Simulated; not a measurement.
# FeAs, PBE: a self-consistent calculation at fixed positions

Program: an electronic-structure code (development build), plane waves with its own PAW datasets. The cell is a known structure type with other elements put in, then strained and with its atoms displaced. It was generated, and needn't be a real material.

## Input

Lengths are in Å, energies in eV and positions fractional. Keys for the starting density, mixing and convergence are left out.

```yaml
crystal:
  lattice:
    - [-0.027603, 2.523898, 2.646536]
    - [2.607862, 0.000208, 2.618724]
    - [2.648825, 2.537049, -0.040754]
  atoms:
    - { symbol: Fe, position: [0.435921, 0.591575, 0.534148] }
    - { symbol: As, position: [0.969832, 0.024556, 0.989551] }
kpoints:
  mp_grid: { grid: [6, 6, 6], shift: [0.0, 0.0, 0.5] }
magnetization:
  spin_polarized: false
scf:
  occupations: { method: fermi_dirac }
  lower_state_search: "off"
hamiltonian:
  pseudopotentials: { kind: paw }
  xc: pbe
basis:
  ecutwfc: 420
```

## Result

- Free energy: -9335.5351 eV per cell, -4667.7676 eV per atom (its zero depends on the PAW datasets)
- Energy extrapolated to zero smearing: -9335.4616 eV per cell
- Valence electrons: 31
- k-points at the start of the run: 108
- Spin: not polarised

Electrons near each atom are the smooth valence density's integral over a sphere (radii in Å: Fe 1.40, As 1.40). The spheres may overlap, only waves up to 11 Å⁻¹ are summed, and the values aren't ionic charges.

| Atom | Electrons |
|---|---|
| Fe 1 | 15.50 |
| As 2 | 14.07 |

Long-wave Fourier components of the smooth valence density, as its integral over the cell times exp(-iG·r), in electrons:

| h k l | d, Å | Re | Im |
|---|---|---|---|
| 0 0 1 | 3.045 | -1.16 | 3.17 |
| 1 0 0 | 3.025 | -0.66 | -2.64 |
| 1 1 1 | 2.985 | -0.60 | 5.39 |
| 0 1 0 | 2.984 | 0.33 | 4.73 |
| 1 1 0 | 2.652 | 19.6 | -1.51 |
| 0 1 1 | 2.642 | 16.5 | -8.32 |
| 1 0 1 | 2.530 | 18.5 | 4.13 |
| 1 0 -1 | 1.896 | 13.2 | 5.46 |
| 1 2 1 | 1.848 | 11.0 | -6.75 |
| 0 1 -1 | 1.835 | 13.6 | -4.15 |
| 1 1 2 | 1.832 | 12.7 | -3.29 |
| 2 1 1 | 1.826 | 13.9 | 1.97 |
| 1 -1 0 | 1.823 | 10.3 | 8.53 |
| 1 1 -1 | 1.606 | -1.00 | -0.52 |

This state isn't known to be the ground state.
